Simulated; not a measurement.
# Na5SCoO2GdPb3, PBE: a self-consistent calculation at fixed positions

Program: an electronic-structure code (development build), plane waves with its own PAW datasets. The cell is a stack of two films. It was generated, and needn't be a real material.

## Input

Lengths are in Å, energies in eV and positions fractional. Keys for the starting density, mixing and convergence are left out.

```yaml
crystal:
  lattice:
    - [4.693246, -0.014778, -0.010674]
    - [-0.014778, 4.70417, -0.004908]
    - [-0.029702, -0.013658, 13.018558]
  atoms:
    - { symbol: Na, position: [0.275061, 0.449894, 0.229174] }
    - { symbol: S, position: [0.782799, 0.95448, 0.229422] }
    - { symbol: Na, position: [0.288398, 0.936469, 0.085298] }
    - { symbol: Na, position: [0.777337, 0.457918, 0.080257] }
    - { symbol: Na, position: [0.27019, 0.960883, 0.36507] }
    - { symbol: Na, position: [0.777919, 0.458888, 0.373079] }
    - { symbol: Co, position: [0.284788, 0.433362, 0.517265] }
    - { symbol: O, position: [0.269656, 0.447311, 0.065557] }
    - { symbol: O, position: [0.285683, 0.436244, 0.39095] }
    - { symbol: Gd, position: [0.619053, 0.932632, 0.890665] }
    - { symbol: Pb, position: [0.618881, 0.417053, 0.698927] }
    - { symbol: Pb, position: [0.120948, 0.914842, 0.691741] }
    - { symbol: Pb, position: [0.094244, 0.41683, 0.884989] }
kpoints:
  mp_grid: { grid: [4, 4, 2], shift: [0.5, 0.5, 0.0] }
magnetization:
  spin_polarized: false
scf:
  occupations: { method: fermi_dirac }
  lower_state_search: "off"
hamiltonian:
  pseudopotentials: { kind: paw }
  xc: pbe
basis:
  ecutwfc: 420
```

## Result

- Free energy: -59641.8111 eV per cell, -4587.8316 eV per atom (its zero depends on the PAW datasets)
- Energy extrapolated to zero smearing: -59641.2382 eV per cell
- Valence electrons: 140
- k-points at the start of the run: 16
- Spin: not polarised

Electrons near each atom are the smooth valence density's integral over a sphere (radii in Å: Na 1.40, S 1.32, Co 1.39, O 0.95, Gd 1.40, Pb 1.40). The spheres may overlap, only waves up to 11 Å⁻¹ are summed, and the values aren't ionic charges.

| Atom | Electrons |
|---|---|
| Na 1 | 8.57 |
| S 2 | 5.24 |
| Na 3 | 8.39 |
| Na 4 | 8.42 |
| Na 5 | 8.36 |
| Na 6 | 8.34 |
| Co 7 | 17.10 |
| O 8 | 5.56 |
| O 9 | 5.77 |
| Gd 10 | 15.87 |
| Pb 11 | 12.03 |
| Pb 12 | 11.97 |
| Pb 13 | 12.10 |

Long-wave Fourier components of the smooth valence density, as its integral over the cell times exp(-iG·r), in electrons:

| h k l | d, Å | Re | Im |
|---|---|---|---|
| 0 0 1 | 13.018 | 3.86 | 4.89 |
| 0 0 2 | 6.509 | 0.64 | 8.70 |
| 0 1 0 | 4.704 | -23.7 | -9.65 |
| 1 0 0 | 4.693 | -7.08 | -24.9 |
| 0 1 -1 | 4.427 | 16.5 | -1.45 |
| 1 0 -1 | 4.421 | 10.9 | 15.8 |
| 0 1 1 | 4.421 | 12.1 | 15.2 |
| 1 0 1 | 4.409 | -8.54 | 16.1 |
| 0 0 3 | 4.340 | 2.83 | -8.72 |
| 0 1 -2 | 3.817 | -13.3 | -10.6 |
| 1 0 -2 | 3.815 | 2.96 | -11.8 |
| 0 1 2 | 3.809 | -13.0 | 0.14 |
| 1 0 2 | 3.799 | -10.2 | -13.3 |
| 1 -1 0 | 3.333 | 1.60 | 5.27 |

This state isn't known to be the ground state.
